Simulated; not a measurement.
# Al4Li4Si4, PBE: a self-consistent calculation at fixed positions

Program: an electronic-structure code (development build), plane waves with its own PAW datasets. The cell is a crystal's, with a point defect. It was generated, and needn't be a real material.

## Input

Lengths are in Å, energies in eV and positions fractional. Keys for the starting density, mixing and convergence are left out.

```yaml
crystal:
  lattice:
    - [-2.924536, 0.11881, 3.000178]
    - [3.106847, -5.662635, 2.944869]
    - [2.956328, 5.749735, 3.269589]
  atoms:
    - { symbol: Al, position: [0.063627, 0.026581, 0.980356] }
    - { symbol: Al, position: [0.048468, 0.471179, 0.522587] }
    - { symbol: Al, position: [0.505598, 0.961095, 0.494344] }
    - { symbol: Al, position: [0.45397, 0.474695, 0.97517] }
    - { symbol: Li, position: [0.988284, 0.230901, 0.755188] }
    - { symbol: Li, position: [0.013641, 0.772196, 0.256196] }
    - { symbol: Si, position: [0.563666, 0.227614, 0.259148] }
    - { symbol: Li, position: [0.475238, 0.757896, 0.743161] }
    - { symbol: Si, position: [0.976127, 0.109989, 0.32685] }
    - { symbol: Si, position: [0.955781, 0.586857, 0.90804] }
    - { symbol: Si, position: [0.520655, 0.099844, 0.895199] }
    - { symbol: Li, position: [0.597045, 0.656641, 0.403409] }
kpoints:
  mp_grid: { grid: [4, 3, 3], shift: [0.5, 0.0, 0.5] }
magnetization:
  spin_polarized: false
scf:
  occupations: { method: fermi_dirac }
  lower_state_search: "off"
hamiltonian:
  pseudopotentials: { kind: paw }
  xc: pbe
basis:
  ecutwfc: 420
```

## Result

- Free energy: -5507.8814 eV per cell, -458.9901 eV per atom (its zero depends on the PAW datasets)
- Energy extrapolated to zero smearing: -5507.8246 eV per cell
- Valence electrons: 40
- k-points at the start of the run: 18
- Spin: not polarised

Electrons near each atom are the smooth valence density's integral over a sphere (radii in Å: Al 1.40, Li 1.40, Si 1.40). The spheres may overlap, only waves up to 11 Å⁻¹ are summed, and the values aren't ionic charges.

| Atom | Electrons |
|---|---|
| Al 1 | 2.44 |
| Al 2 | 1.90 |
| Al 3 | 2.04 |
| Al 4 | 2.18 |
| Li 5 | 3.02 |
| Li 6 | 2.93 |
| Si 7 | 3.46 |
| Li 8 | 2.89 |
| Si 9 | 3.76 |
| Si 10 | 3.43 |
| Si 11 | 3.71 |
| Li 12 | 3.04 |

Long-wave Fourier components of the smooth valence density, as its integral over the cell times exp(-iG·r), in electrons:

| h k l | d, Å | Re | Im |
|---|---|---|---|
| 0 0 1 | 6.971 | 1.19 | -0.36 |
| 0 1 0 | 6.840 | 2.06 | -1.06 |
| 0 1 -1 | 5.698 | 0.26 | -0.08 |
| 0 1 1 | 4.339 | 0.24 | -3.01 |
| 1 0 0 | 4.183 | 0.41 | 1.73 |
| 1 0 1 | 3.676 | 2.17 | -2.05 |
| 1 -1 0 | 3.593 | -0.62 | 1.19 |
| 1 1 0 | 3.544 | -0.16 | -2.04 |
| 0 1 -2 | 3.506 | -1.93 | 0.44 |
| 1 0 -1 | 3.504 | -0.38 | 0.12 |
| 0 0 2 | 3.486 | -3.48 | 6.90 |
| 1 -1 1 | 3.468 | -5.56 | -6.30 |
| 0 2 -1 | 3.455 | 2.19 | -1.45 |
| 0 2 0 | 3.420 | -3.63 | -5.54 |

This state isn't known to be the ground state.
